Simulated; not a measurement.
# DyCl2, RPBE: a self-consistent calculation at fixed positions

Program: an electronic-structure code (development build), plane waves with its own PAW datasets. The system is an isolated atom, molecule or cluster in a periodic box.

## Input

Lengths are in Å, energies in eV and positions fractional. Keys for the starting density, mixing and convergence are left out.

```yaml
crystal:
  lattice:
    - [13.231845, 0.0, 0.0]
    - [0.0, 13.231845, 0.0]
    - [0.0, 0.0, 13.231845]
  atoms:
    - { symbol: Dy, position: [0.5, 0.5, 0.5], spin: 5 }
    - { symbol: Cl, position: [0.676600488, 0.5, 0.622513148] }
    - { symbol: Cl, position: [0.323399512, 0.5, 0.622513148] }
kpoints:
  mp_grid: { grid: [1, 1, 1], shift: [0.0, 0.0, 0.0] }
magnetization:
  spin_polarized: true
scf:
  occupations: { method: gaussian, width: 0.0131 }
hamiltonian:
  pseudopotentials: { kind: paw }
  xc: rpbe
basis:
  ecutwfc: 420
```

## Result

- Free energy: -12786.7789 eV per cell, -4262.2596 eV per atom (its zero depends on the PAW datasets)
- Energy extrapolated to zero smearing: -12786.7789 eV per cell
- Valence electrons: 34
- k-points at the start of the run: 1 (the crystal's symmetry wasn't imposed)
- Spin: collinear
- Total spin moment of the cell: about 4.0 μB

Electrons near each atom are the smooth valence density's integral over a sphere (radii in Å: Dy 1.40, Cl 1.28). The spheres may overlap, only waves up to 11 Å⁻¹ are summed, and the values aren't ionic charges. The spin moments are the program's own, from other spheres that don't overlap.

| Atom | Electrons | Spin moment, μB |
|---|---|---|
| Dy 1 | 17.73 | 4.11 |
| Cl 2 | 6.14 | -0.01 |
| Cl 3 | 6.14 | -0.01 |

Long-wave Fourier components of the smooth valence density, as its integral over the cell times exp(-iG·r), in electrons:

| h k l | d, Å | Re | Im |
|---|---|---|---|
| 0 0 1 | 13.232 | -28.9 | 10.1 |
| 0 1 0 | 13.232 | -33.0 | 0.00 |
| 1 0 0 | 13.232 | -24.9 | 0.00 |
| 0 1 1 | 9.356 | 28.1 | -9.67 |
| 0 1 -1 | 9.356 | 28.1 | 9.67 |
| 1 0 1 | 9.356 | 22.5 | -4.41 |
| 1 0 -1 | 9.356 | 22.5 | 4.41 |
| 1 1 0 | 9.356 | 24.3 | 0.00 |
| 1 -1 0 | 9.356 | 24.3 | 0.00 |
| 1 1 1 | 7.639 | -21.9 | 4.22 |
| 1 1 -1 | 7.639 | -21.9 | -4.22 |
| 1 -1 1 | 7.639 | -21.9 | 4.22 |
| 1 -1 -1 | 7.639 | -21.9 | -4.22 |
| 0 0 2 | 6.616 | 17.8 | -12.9 |

This state isn't known to be the ground state.
